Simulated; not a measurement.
# K3Ga2As4, r2SCAN: a self-consistent calculation at fixed positions

Program: an electronic-structure code (development build), plane waves with its own PAW datasets. The cell is a known structure type with other elements put in, at an estimated volume. It was generated, and needn't be a real material.

## Input

Lengths are in Å, energies in eV and positions fractional. Keys for the starting density, mixing and convergence are left out.

```yaml
crystal:
  lattice:
    - [0.0, 4.541444, 0.0]
    - [8.421817, -2.270722, 0.0]
    - [2.733116, 0.0, -6.660041]
  atoms:
    - { symbol: K, position: [0.14204, 0.28408, 0.42266] }
    - { symbol: K, position: [0.85796, 0.71592, 0.57734] }
    - { symbol: K, position: [0.0, 0.0, 0.0] }
    - { symbol: Ga, position: [0.33048, 0.66096, 0.97133] }
    - { symbol: Ga, position: [0.66952, 0.33904, 0.02867] }
    - { symbol: As, position: [0.20742, 0.41484, 0.80824] }
    - { symbol: As, position: [0.79258, 0.58516, 0.19176] }
    - { symbol: As, position: [0.49436, 0.98872, 0.67463] }
    - { symbol: As, position: [0.50564, 0.01128, 0.32537] }
kpoints:
  mp_grid: { grid: [4, 3, 3], shift: [0.0, 0.5, 0.5] }
magnetization:
  spin_polarized: false
scf:
  occupations: { method: fermi_dirac }
  lower_state_search: "off"
hamiltonian:
  pseudopotentials: { kind: paw }
  xc: r2scan
basis:
  ecutwfc: 500
```

## Result

- Free energy: -31670.0591 eV per cell, -3518.8955 eV per atom (its zero depends on the PAW datasets)
- Energy extrapolated to zero smearing: -31670.0051 eV per cell
- Valence electrons: 113
- k-points at the start of the run: 19
- Spin: not polarised

Electrons near each atom are the smooth valence density's integral over a sphere (radii in Å: K 1.40, Ga 1.40, As 1.40). The spheres may overlap, only waves up to 11 Å⁻¹ are summed, and the values aren't ionic charges.

| Atom | Electrons |
|---|---|
| K 1 | 7.84 |
| K 2 | 7.84 |
| K 3 | 7.90 |
| Ga 4 | 11.75 |
| Ga 5 | 11.75 |
| As 6 | 13.95 |
| As 7 | 13.95 |
| As 8 | 13.95 |
| As 9 | 13.95 |

Long-wave Fourier components of the smooth valence density, as its integral over the cell times exp(-iG·r), in electrons:

| h k l | d, Å | Re | Im |
|---|---|---|---|
| 0 1 0 | 7.791 | -4.44 | 0.00 |
| 0 0 1 | 6.660 | 14.6 | 0.00 |
| 0 1 1 | 6.404 | -21.8 | 0.00 |
| 1 0 0 | 4.360 | -13.5 | 0.00 |
| 1 -1 0 | 4.360 | -13.5 | 0.00 |
| 0 1 -1 | 4.317 | -21.7 | 0.00 |
| 0 2 1 | 4.111 | -16.0 | 0.00 |
| 0 2 0 | 3.896 | 20.3 | 0.00 |
| 1 0 1 | 3.840 | 22.9 | 0.00 |
| 1 -1 -1 | 3.840 | 22.9 | 0.00 |
| 0 1 2 | 3.595 | 8.10 | 0.00 |
| 1 0 -1 | 3.482 | -17.3 | 0.00 |
| 1 -1 1 | 3.482 | -17.3 | 0.00 |
| 1 1 0 | 3.419 | -22.4 | 0.00 |

This state isn't known to be the ground state.
